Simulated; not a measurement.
# V2N2, PBE0: a self-consistent calculation at fixed positions

Program: an electronic-structure code (development build), plane waves with its own PAW datasets. The cell is strained, with displaced atoms. It was generated, and needn't be a real material.

## Input

Lengths are in Å, energies in eV and positions fractional. Keys for the starting density, mixing and convergence are left out.

```yaml
crystal:
  lattice:
    - [-2.052462, -0.002362, 2.017729]
    - [2.056451, 0.011021, 2.021718]
    - [0.013384, 4.051793, 0.008659]
  atoms:
    - { symbol: V, position: [0.985909, 0.997669, 0.482267], spin: 2.0 }
    - { symbol: V, position: [0.501913, 0.501335, 0.017649], spin: 2.0 }
    - { symbol: "N", position: [0.984348, 0.987171, 0.991553] }
    - { symbol: "N", position: [0.485032, 0.514758, 0.496847] }
kpoints:
  mp_grid: { grid: [6, 6, 5], shift: [0, 0, 0] }
magnetization:
  spin_polarized: true
scf:
  occupations: { method: fermi_dirac }
hamiltonian:
  pseudopotentials: { kind: paw }
  xc: pbe0
basis:
  ecutwfc: 420
```

## Result

- Free energy: -6594.7473 eV per cell, -1648.6868 eV per atom (its zero depends on the PAW datasets)
- Energy extrapolated to zero smearing: -6594.7446 eV per cell
- Valence electrons: 36
- k-points at the start of the run: 92
- Spin: collinear
- Total spin moment of the cell: about 0.4 μB

Electrons near each atom are the smooth valence density's integral over a sphere (radii in Å: V 1.40, N 1.02). The spheres may overlap, only waves up to 11 Å⁻¹ are summed, and the values aren't ionic charges. The spin moments are the program's own, from other spheres that don't overlap.

| Atom | Electrons | Spin moment, μB |
|---|---|---|
| V 1 | 13.29 | 1.25 |
| V 2 | 13.28 | -0.94 |
| N 3 | 5.21 | 0.02 |
| N 4 | 5.23 | 0.01 |

Long-wave Fourier components of the smooth valence density, as its integral over the cell times exp(-iG·r), in electrons:

| h k l | d, Å | Re | Im |
|---|---|---|---|
| 0 0 1 | 4.052 | -0.04 | -2.07 |
| 0 1 0 | 2.883 | 0.03 | 0.78 |
| 1 0 0 | 2.878 | -0.01 | 0.84 |
| 0 1 1 | 2.358 | -8.07 | 0.12 |
| 1 0 -1 | 2.348 | -8.10 | -0.18 |
| 1 0 1 | 2.345 | -8.00 | 0.21 |
| 0 1 -1 | 2.341 | -8.08 | -0.27 |
| 1 -1 0 | 2.054 | 16.1 | 0.87 |
| 0 0 2 | 2.026 | 15.4 | 0.32 |
| 1 1 0 | 2.020 | 15.9 | 0.86 |
| 1 -1 -1 | 1.837 | 0.02 | 0.40 |
| 1 -1 1 | 1.827 | -0.05 | -1.80 |
| 1 1 1 | 1.811 | 0.00 | -1.39 |
| 1 1 -1 | 1.804 | -0.07 | 0.77 |

This state isn't known to be the ground state. A hybrid can settle in a wrong state on a partly filled d or f shell, so these values are doubtful.
